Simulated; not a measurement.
# Ge4Ti4Y4, r2SCAN +U: a self-consistent calculation at fixed positions

Program: an electronic-structure code (development build), plane waves with its own PAW datasets. The cell is a slab in vacuum. It was generated, and needn't be a real material.

## Input

Lengths are in Å, energies in eV and positions fractional. Keys for the starting density, mixing and convergence are left out.

```yaml
crystal:
  lattice:
    - [5.703224, 0.0, 0.0]
    - [2.84395, -7.589934, 0.0]
    - [0.0, 0.0, 14.059894]
  atoms:
    - { symbol: Ge, position: [0.512192, 0.724888, 0.155329] }
    - { symbol: Ge, position: [0.013719, 0.722467, 0.355379] }
    - { symbol: Ge, position: [0.237147, 0.271229, 0.152229] }
    - { symbol: Ge, position: [0.732557, 0.278043, 0.350844] }
    - { symbol: Ti, position: [0.619943, 0.004616, 0.0513] }
    - { symbol: Ti, position: [0.125939, 0.999658, 0.254614] }
    - { symbol: Ti, position: [0.120883, 0.995353, 0.047928] }
    - { symbol: Ti, position: [0.628865, 0.00111, 0.25587] }
    - { symbol: "Y", position: [0.703852, 0.337915, 0.153056] }
    - { symbol: "Y", position: [0.21492, 0.328296, 0.352558] }
    - { symbol: "Y", position: [0.049122, 0.661789, 0.150628] }
    - { symbol: "Y", position: [0.540027, 0.670231, 0.357391] }
kpoints:
  mp_grid: { grid: [4, 3, 1], shift: [0.5, 0.5, 0.0] }
magnetization:
  spin_polarized: false
scf:
  occupations: { method: fermi_dirac }
  lower_state_search: "off"
hamiltonian:
  pseudopotentials: { kind: paw }
  xc: r2scan
  hubbard:
    projectors: all-electron-ortho-atomic
    sites: [{ species: Ti, l: d, u_eff: 2.56 }]
basis:
  ecutwfc: 500
```

## Result

- Free energy: -42658.4589 eV per cell, -3554.8716 eV per atom (its zero depends on the PAW datasets)
- Energy extrapolated to zero smearing: -42658.3344 eV per cell
- Valence electrons: 148
- k-points at the start of the run: 6
- Spin: not polarised

Electrons near each atom are the smooth valence density's integral over a sphere (radii in Å: Ge 1.40, Ti 1.40, Y 1.40). The spheres may overlap, only waves up to 11 Å⁻¹ are summed, and the values aren't ionic charges.

| Atom | Electrons |
|---|---|
| Ge 1 | 13.15 |
| Ge 2 | 13.06 |
| Ge 3 | 13.17 |
| Ge 4 | 13.10 |
| Ti 5 | 10.62 |
| Ti 6 | 10.67 |
| Ti 7 | 10.61 |
| Ti 8 | 10.67 |
| Y 9 | 8.87 |
| Y 10 | 8.83 |
| Y 11 | 8.86 |
| Y 12 | 8.81 |

Eigenvalues of the Hubbard occupation matrices (for one spin):

- Ti 5 3d: 0.06 0.10 0.13 0.44 0.62
- Ti 6 3d: 0.10 0.16 0.27 0.30 0.52
- Ti 7 3d: 0.06 0.11 0.11 0.45 0.62
- Ti 8 3d: 0.11 0.17 0.28 0.33 0.45

Long-wave Fourier components of the smooth valence density, as the integral over the cell of the density times exp(-iG·r), in electrons:

| h k l | d, Å | Re | Im |
|---|---|---|---|
| 0 0 1 | 14.060 | 19.7 | -109 |
| 0 1 0 | 7.590 | 16.2 | -0.15 |
| 0 0 2 | 7.030 | -31.4 | -10.1 |
| 0 1 1 | 6.679 | 19.3 | -7.04 |
| 0 1 -1 | 6.679 | 20.1 | 5.86 |
| 1 0 0 | 5.341 | -0.68 | -0.38 |
| 1 1 0 | 5.337 | 0.82 | 0.77 |
| 0 1 2 | 5.157 | 3.19 | -9.74 |
| 0 1 -2 | 5.157 | 4.02 | 11.6 |
| 1 0 1 | 4.993 | -6.22 | -5.65 |
| 1 0 -1 | 4.993 | -5.64 | -7.76 |
| 1 1 1 | 4.990 | -5.76 | -6.50 |
| 1 1 -1 | 4.990 | -6.04 | -6.03 |
| 0 0 3 | 4.687 | 11.4 | -21.0 |

This state isn't known to be the ground state.
